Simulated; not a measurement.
# CuS, PBE: a self-consistent calculation at fixed positions

Program: an electronic-structure code (development build), plane waves with its own PAW datasets. The cell is a known structure type with other elements put in, at an estimated volume. It was generated, and needn't be a real material.

## Input

Lengths are in Å, energies in eV and positions fractional. Keys for the starting density, mixing and convergence are left out.

```yaml
crystal:
  lattice:
    - [0.0, 2.69694755, 2.69694755]
    - [2.69694755, 0.0, 2.69694755]
    - [2.69694755, 2.69694755, 0.0]
  atoms:
    - { symbol: Cu, position: [0.0, 0.0, 0.0], spin: 1.0 }
    - { symbol: S, position: [0.25, 0.25, 0.25] }
kpoints:
  mp_grid: { grid: [6, 6, 6], shift: [0.0, 0.0, 0.0] }
magnetization:
  spin_polarized: true
scf:
  occupations: { method: fermi_dirac }
hamiltonian:
  pseudopotentials: { kind: paw }
  xc: pbe
basis:
  ecutwfc: 420
```

## Result

- Free energy: -7527.5633 eV per cell, -3763.7817 eV per atom (its zero depends on the PAW datasets)
- Energy extrapolated to zero smearing: -7527.5294 eV per cell
- Valence electrons: 25
- k-points at the start of the run: 16
- Spin: collinear, with every site's spin moment under 0.01 μB

Electrons near each atom are the smooth valence density's integral over a sphere (radii in Å: Cu 1.40, S 1.32). The spheres may overlap, only waves up to 11 Å⁻¹ are summed, and the values aren't ionic charges.

| Atom | Electrons |
|---|---|
| Cu 1 | 18.59 |
| S 2 | 5.31 |

Long-wave Fourier components of the smooth valence density, as its integral over the cell times exp(-iG·r), in electrons:

| h k l | d, Å | Re | Im |
|---|---|---|---|
| 0 1 0 | 3.114 | 14.7 | -2.75 |
| 1 0 0 | 3.114 | 14.7 | -2.75 |
| 1 1 1 | 3.114 | 14.7 | 2.75 |
| 0 0 1 | 3.114 | 14.7 | -2.75 |
| 0 1 1 | 2.697 | 11.7 | 0.00 |
| 1 0 1 | 2.697 | 11.7 | 0.00 |
| 1 1 0 | 2.697 | 11.7 | 0.00 |
| 0 1 -1 | 1.907 | 11.5 | 0.00 |
| 1 0 -1 | 1.907 | 11.5 | 0.00 |
| 1 1 2 | 1.907 | 11.5 | 0.00 |
| 1 2 1 | 1.907 | 11.5 | 0.00 |
| 1 -1 0 | 1.907 | 11.5 | 0.00 |
| 2 1 1 | 1.907 | 11.5 | 0.00 |
| 0 2 1 | 1.626 | 9.39 | 0.12 |

This state isn't known to be the ground state.
